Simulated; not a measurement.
# Au, a composed functional: a self-consistent calculation at fixed positions

Program: an electronic-structure code (development build), plane waves with its own PAW datasets. The system is an isolated atom, molecule or cluster in a periodic box.

## Input

Lengths are in Å, energies in eV and positions fractional. Keys for the starting density, mixing and convergence are left out.

```yaml
crystal:
  lattice:
    - [8.358016, 0.0, 0.0]
    - [0.0, 8.358016, 0.0]
    - [0.0, 0.0, 8.358016]
  atoms:
    - { symbol: Au, position: [0.5, 0.5, 0.5], spin: 1.0 }
kpoints:
  mp_grid: { grid: [1, 1, 1], shift: [0.0, 0.0, 0.0] }
magnetization:
  spin_polarized: true
scf:
  occupations: { method: methfessel_paxton, width: 0.0239 }
hamiltonian:
  pseudopotentials: { kind: paw }
  xc: { exchange: { slater: 0.7, rpw86: 0.3 }, correlation: pbesol }
basis:
  ecutwfc: 420
```

## Result

- Free energy: -12920.3127 eV per cell, -12920.3127 eV per atom (its zero depends on the PAW datasets)
- Energy extrapolated to zero smearing: -12920.3127 eV per cell
- Valence electrons: 19
- k-points at the start of the run: 1
- Spin: collinear
- Total spin moment of the cell: about 1.0 μB

Electrons near each atom are the smooth valence density's integral over a sphere (radii in Å: Au 1.40). The spheres may overlap, only waves up to 11 Å⁻¹ are summed, and the values aren't ionic charges. The spin moments are the program's own, from other spheres that don't overlap.

| Atom | Electrons | Spin moment, μB |
|---|---|---|
| Au 1 | 17.55 | 1.00 |

Long-wave Fourier components of the smooth valence density, as its integral over the cell times exp(-iG·r), in electrons:

| h k l | d, Å | Re | Im |
|---|---|---|---|
| 0 0 1 | 8.358 | -17.7 | 0.00 |
| 0 1 0 | 8.358 | -17.7 | 0.00 |
| 1 0 0 | 8.358 | -17.7 | 0.00 |
| 0 1 1 | 5.910 | 16.6 | 0.00 |
| 0 1 -1 | 5.910 | 16.6 | 0.00 |
| 1 0 1 | 5.910 | 16.6 | 0.00 |
| 1 0 -1 | 5.910 | 16.6 | 0.00 |
| 1 1 0 | 5.910 | 16.6 | 0.00 |
| 1 -1 0 | 5.910 | 16.6 | 0.00 |
| 1 1 1 | 4.825 | -15.6 | 0.00 |
| 1 1 -1 | 4.825 | -15.6 | 0.00 |
| 1 -1 1 | 4.825 | -15.6 | 0.00 |
| 1 -1 -1 | 4.825 | -15.6 | 0.00 |
| 0 0 2 | 4.179 | 14.6 | 0.00 |

This state isn't known to be the ground state.
